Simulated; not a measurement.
# Sn4Co2, a composed functional: a self-consistent calculation at fixed positions

Program: an electronic-structure code (development build), plane waves with its own PAW datasets. The cell is a crystal's, with a point defect. It was generated, and needn't be a real material.

## Input

Lengths are in Å, energies in eV and positions fractional. Keys for the starting density, mixing and convergence are left out.

```yaml
crystal:
  lattice:
    - [-3.302372, 3.009207, 2.649218]
    - [3.222692, -3.109813, 2.673625]
    - [3.320941, 3.128381, -2.766564]
  atoms:
    - { symbol: Sn, position: [0.673373, 0.167136, 0.811007] }
    - { symbol: Co, position: [0.229085, 0.376327, 0.519198] }
    - { symbol: Sn, position: [0.343746, 0.859668, 0.209162] }
    - { symbol: Sn, position: [0.842897, 0.65868, 0.488181] }
    - { symbol: Co, position: [0.221175, 0.227785, 0.999306] }
    - { symbol: Sn, position: [0.723746, 0.749493, 0.001459] }
kpoints:
  mp_grid: { grid: [5, 5, 4], shift: [0.0, 0.5, 0.5] }
magnetization:
  spin_polarized: false
scf:
  occupations: { method: fermi_dirac, width: 0.1047 }
  lower_state_search: "off"
hamiltonian:
  pseudopotentials: { kind: paw }
  xc: { exchange: { pbe: 0.69, b88: 0.31 }, correlation: vwn5 }
basis:
  ecutwfc: 420
```

## Result

- Free energy: -34661.9117 eV per cell, -5776.9853 eV per atom (its zero depends on the PAW datasets)
- Energy extrapolated to zero smearing: -34661.8174 eV per cell
- Valence electrons: 90
- k-points at the start of the run: 50
- Spin: not polarised

Electrons near each atom are the smooth valence density's integral over a sphere (radii in Å: Sn 1.40, Co 1.39). The spheres may overlap, only waves up to 11 Å⁻¹ are summed, and the values aren't ionic charges.

| Atom | Electrons |
|---|---|
| Sn 1 | 12.50 |
| Co 2 | 16.55 |
| Sn 3 | 12.49 |
| Sn 4 | 12.43 |
| Co 5 | 16.85 |
| Sn 6 | 12.78 |

Long-wave Fourier components of the smooth valence density, as its integral over the cell times exp(-iG·r), in electrons:

| h k l | d, Å | Re | Im |
|---|---|---|---|
| 0 0 1 | 4.486 | 6.81 | 0.56 |
| 1 -1 0 | 4.463 | 17.2 | 3.74 |
| 1 0 -1 | 4.186 | 4.35 | 1.87 |
| 0 1 -1 | 4.096 | 3.46 | -1.54 |
| 0 1 0 | 4.069 | -2.30 | -6.63 |
| 1 0 0 | 3.945 | -1.87 | -9.46 |
| 1 -1 -1 | 3.271 | 8.07 | -1.61 |
| 1 -1 1 | 3.067 | 1.95 | 0.21 |
| 1 1 -1 | 2.659 | 13.4 | -12.9 |
| 1 0 -2 | 2.588 | 22.8 | -9.09 |
| 2 -1 -1 | 2.541 | -27.0 | 1.11 |
| 1 -2 0 | 2.524 | -24.5 | 2.95 |
| 0 1 -2 | 2.514 | -20.5 | -8.46 |
| 0 1 1 | 2.496 | 27.9 | -4.88 |

This state isn't known to be the ground state.
